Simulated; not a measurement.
# GeLiIn, PBE: a self-consistent calculation at fixed positions

Program: an electronic-structure code (development build), plane waves with its own PAW datasets. The cell is a known structure type with other elements put in, at an estimated volume. It was generated, and needn't be a real material.

## Input

Lengths are in Å, energies in eV and positions fractional. Keys for the starting density, mixing and convergence are left out.

```yaml
crystal:
  lattice:
    - [0.0, 3.215196, 3.215196]
    - [3.215196, 0.0, 3.215196]
    - [3.215196, 3.215196, 0.0]
  atoms:
    - { symbol: Ge, position: [0.5, 0.5, 0.5] }
    - { symbol: Li, position: [0.75, 0.75, 0.75] }
    - { symbol: In, position: [0.25, 0.25, 0.25] }
kpoints:
  mp_grid: { grid: [5, 5, 5], shift: [0.0, 0.0, 0.0] }
magnetization:
  spin_polarized: false
scf:
  occupations: { method: fermi_dirac }
  lower_state_search: "off"
hamiltonian:
  pseudopotentials: { kind: paw }
  xc: pbe
basis:
  ecutwfc: 420
```

## Result

- Free energy: -10098.1727 eV per cell, -3366.0576 eV per atom (its zero depends on the PAW datasets)
- Energy extrapolated to zero smearing: -10098.1660 eV per cell
- Valence electrons: 30
- k-points at the start of the run: 10
- Spin: not polarised

Electrons near each atom are the smooth valence density's integral over a sphere (radii in Å: Ge 1.40, Li 1.40, In 1.40). The spheres may overlap, only waves up to 11 Å⁻¹ are summed, and the values aren't ionic charges.

| Atom | Electrons |
|---|---|
| Ge 1 | 12.91 |
| Li 2 | 2.59 |
| In 3 | 11.46 |

Long-wave Fourier components of the smooth valence density, as its integral over the cell times exp(-iG·r), in electrons:

| h k l | d, Å | Re | Im |
|---|---|---|---|
| 0 0 1 | 3.713 | -10.8 | -6.85 |
| 0 1 0 | 3.713 | -10.8 | -6.85 |
| 1 0 0 | 3.713 | -10.8 | -6.85 |
| 1 1 1 | 3.713 | -10.8 | 6.85 |
| 0 1 1 | 3.215 | 0.20 | 0.00 |
| 1 0 1 | 3.215 | 0.20 | 0.00 |
| 1 1 0 | 3.215 | 0.20 | 0.00 |
| 0 1 -1 | 2.273 | 15.2 | 0.00 |
| 1 0 -1 | 2.273 | 15.2 | 0.00 |
| 1 1 2 | 2.273 | 15.2 | 0.00 |
| 1 -1 0 | 2.273 | 15.2 | 0.00 |
| 1 2 1 | 2.273 | 15.2 | 0.00 |
| 2 1 1 | 2.273 | 15.2 | 0.00 |
| 0 1 2 | 1.939 | -7.02 | 3.04 |

This state isn't known to be the ground state.
